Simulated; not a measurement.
# Rh2As4, r2SCAN: a self-consistent calculation at fixed positions

Program: an electronic-structure code (development build), plane waves with its own PAW datasets. The cell is a known structure type with other elements put in, then strained and with its atoms displaced. It was generated, and needn't be a real material.

## Input

Lengths are in Å, energies in eV and positions fractional. Keys for the starting density, mixing and convergence are left out.

```yaml
crystal:
  lattice:
    - [5.49442, 0.009335, 0.001355]
    - [0.010634, 6.24654, -0.000611]
    - [0.000741, -0.000293, 2.983522]
  atoms:
    - { symbol: Rh, position: [0.942327, 0.975747, 0.998221] }
    - { symbol: Rh, position: [0.483958, 0.506224, 0.509452] }
    - { symbol: As, position: [0.175585, 0.39389, 0.959666] }
    - { symbol: As, position: [0.834586, 0.652745, 0.004875] }
    - { symbol: As, position: [0.676258, 0.126454, 0.560633] }
    - { symbol: As, position: [0.288481, 0.8814, 0.468511] }
kpoints:
  mp_grid: { grid: [4, 3, 6], shift: [0.5, 0.0, 0.5] }
magnetization:
  spin_polarized: false
scf:
  occupations: { method: fermi_dirac }
  lower_state_search: "off"
hamiltonian:
  pseudopotentials: { kind: paw }
  xc: r2scan
basis:
  ecutwfc: 500
```

## Result

- Free energy: -32289.7878 eV per cell, -5381.6313 eV per atom (its zero depends on the PAW datasets)
- Energy extrapolated to zero smearing: -32289.7539 eV per cell
- Valence electrons: 94
- k-points at the start of the run: 36
- Spin: not polarised

Electrons near each atom are the smooth valence density's integral over a sphere (radii in Å: Rh 1.40, As 1.40). The spheres may overlap, only waves up to 11 Å⁻¹ are summed, and the values aren't ionic charges.

| Atom | Electrons |
|---|---|
| Rh 1 | 17.07 |
| Rh 2 | 16.54 |
| As 3 | 14.28 |
| As 4 | 14.57 |
| As 5 | 14.44 |
| As 6 | 14.15 |

Long-wave Fourier components of the smooth valence density, as the integral over the cell of the density times exp(-iG·r), in electrons:

| h k l | d, Å | Re | Im |
|---|---|---|---|
| 0 1 0 | 6.247 | 0.85 | 5.12 |
| 1 0 0 | 5.494 | 2.61 | 2.33 |
| 1 1 0 | 4.133 | 11.6 | 12.2 |
| 1 -1 0 | 4.119 | 12.0 | 2.57 |
| 0 2 0 | 3.123 | 21.2 | 2.84 |
| 0 0 1 | 2.983 | 0.62 | 4.73 |
| 2 0 0 | 2.747 | -7.10 | 6.17 |
| 1 2 0 | 2.719 | 30.2 | 1.90 |
| 1 -2 0 | 2.711 | -33.5 | -8.36 |
| 0 1 -1 | 2.692 | -11.2 | 4.21 |
| 0 1 1 | 2.692 | -0.55 | 2.09 |
| 1 0 1 | 2.623 | 30.3 | 4.78 |
| 1 0 -1 | 2.621 | 35.3 | 6.10 |
| 2 1 0 | 2.518 | -24.6 | 2.93 |

This state isn't known to be the ground state.
